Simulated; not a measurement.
# NaC, PBEsol: a self-consistent calculation at fixed positions

Program: an electronic-structure code (development build), plane waves with its own PAW datasets. The cell is a known structure type with other elements put in, at an estimated volume. It was generated, and needn't be a real material.

## Input

Lengths are in Å, energies in eV and positions fractional. Keys for the starting density, mixing and convergence are left out.

```yaml
crystal:
  lattice:
    - [3.711492, 0.0, 0.0]
    - [0.0, 3.711492, 0.0]
    - [0.0, 0.0, 3.711492]
  atoms:
    - { symbol: Na, position: [0.0, 0.0, 0.0] }
    - { symbol: C, position: [0.5, 0.5, 0.5] }
kpoints:
  mp_grid: { grid: [5, 5, 5], shift: [0.0, 0.0, 0.0] }
magnetization:
  spin_polarized: false
scf:
  occupations: { method: gaussian, width: 0.0633 }
  lower_state_search: "off"
hamiltonian:
  pseudopotentials: { kind: paw }
  xc: pbesol
basis:
  ecutwfc: 420
```

## Result

- Free energy: -1716.7414 eV per cell, -858.3707 eV per atom (its zero depends on the PAW datasets)
- Energy extrapolated to zero smearing: -1716.7378 eV per cell
- Valence electrons: 13
- k-points at the start of the run: 10
- Spin: not polarised

Electrons near each atom are the smooth valence density's integral over a sphere (radii in Å: Na 1.40, C 1.06). The spheres may overlap, only waves up to 11 Å⁻¹ are summed, and the values aren't ionic charges.

| Atom | Electrons |
|---|---|
| Na 1 | 8.14 |
| C 2 | 2.95 |

Long-wave Fourier components of the smooth valence density, as its integral over the cell times exp(-iG·r), in electrons:

| h k l | d, Å | Re | Im |
|---|---|---|---|
| 0 0 1 | 3.712 | 4.44 | 0.00 |
| 0 1 0 | 3.712 | 4.44 | 0.00 |
| 1 0 0 | 3.712 | 4.44 | 0.00 |
| 0 1 1 | 2.624 | 8.01 | 0.00 |
| 0 1 -1 | 2.624 | 8.01 | 0.00 |
| 1 0 1 | 2.624 | 8.01 | 0.00 |
| 1 0 -1 | 2.624 | 8.01 | 0.00 |
| 1 1 0 | 2.624 | 8.01 | 0.00 |
| 1 -1 0 | 2.624 | 8.01 | 0.00 |
| 1 1 1 | 2.143 | 4.45 | 0.00 |
| 1 1 -1 | 2.143 | 4.45 | 0.00 |
| 1 -1 1 | 2.143 | 4.45 | 0.00 |
| 1 -1 -1 | 2.143 | 4.45 | 0.00 |
| 0 0 2 | 1.856 | 5.86 | 0.00 |

This state isn't known to be the ground state.
